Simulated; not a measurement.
# TaNi, a composed functional: a self-consistent calculation at fixed positions

Program: an electronic-structure code (development build), plane waves with its own PAW datasets. The cell is a known structure type with other elements put in, then strained and with its atoms displaced. It was generated, and needn't be a real material.

## Input

Lengths are in Å, energies in eV and positions fractional. Keys for the starting density, mixing and convergence are left out.

```yaml
crystal:
  lattice:
    - [2.90342, -0.023549, -0.002295]
    - [-0.023549, 2.921386, -0.008144]
    - [-0.002437, -0.008648, 3.093758]
  atoms:
    - { symbol: Ta, position: [0.527397, 0.396018, 0.440998] }
    - { symbol: Ni, position: [0.947054, 0.952548, 0.979614] }
kpoints:
  mp_grid: { grid: [6, 6, 6], shift: [0.0, 0.0, 0.5] }
magnetization:
  spin_polarized: false
scf:
  occupations: { method: gaussian, width: 0.0631 }
  lower_state_search: "off"
hamiltonian:
  pseudopotentials: { kind: paw }
  xc: { exchange: { rpw86: 0.69, pbe: 0.31 }, correlation: pbesol }
basis:
  ecutwfc: 420
```

## Result

- Free energy: -15859.6233 eV per cell, -7929.8117 eV per atom (its zero depends on the PAW datasets)
- Energy extrapolated to zero smearing: -15859.6198 eV per cell
- Valence electrons: 31
- k-points at the start of the run: 108
- Spin: not polarised

Electrons near each atom are the smooth valence density's integral over a sphere (radii in Å: Ta 1.40, Ni 1.38). The spheres may overlap, only waves up to 11 Å⁻¹ are summed, and the values aren't ionic charges.

| Atom | Electrons |
|---|---|
| Ta 1 | 11.61 |
| Ni 2 | 18.40 |

Long-wave Fourier components of the smooth valence density, as its integral over the cell times exp(-iG·r), in electrons:

| h k l | d, Å | Re | Im |
|---|---|---|---|
| 0 0 1 | 3.094 | 7.35 | -0.74 |
| 0 1 0 | 2.921 | 7.83 | 0.05 |
| 1 0 0 | 2.903 | 6.47 | 5.52 |
| 0 1 -1 | 2.130 | 14.6 | 2.95 |
| 1 0 -1 | 2.119 | 14.0 | 0.26 |
| 0 1 1 | 2.118 | 12.0 | 7.81 |
| 1 0 1 | 2.115 | 13.6 | 5.63 |
| 1 -1 0 | 2.076 | 13.3 | -2.30 |
| 1 1 0 | 2.043 | 11.7 | 7.92 |
| 1 -1 1 | 1.726 | 6.76 | 2.53 |
| 1 -1 -1 | 1.722 | 8.10 | 1.42 |
| 1 1 -1 | 1.709 | 5.51 | 4.06 |
| 1 1 1 | 1.701 | 4.94 | 4.39 |
| 0 0 2 | 1.547 | 9.13 | 3.23 |

This state isn't known to be the ground state.
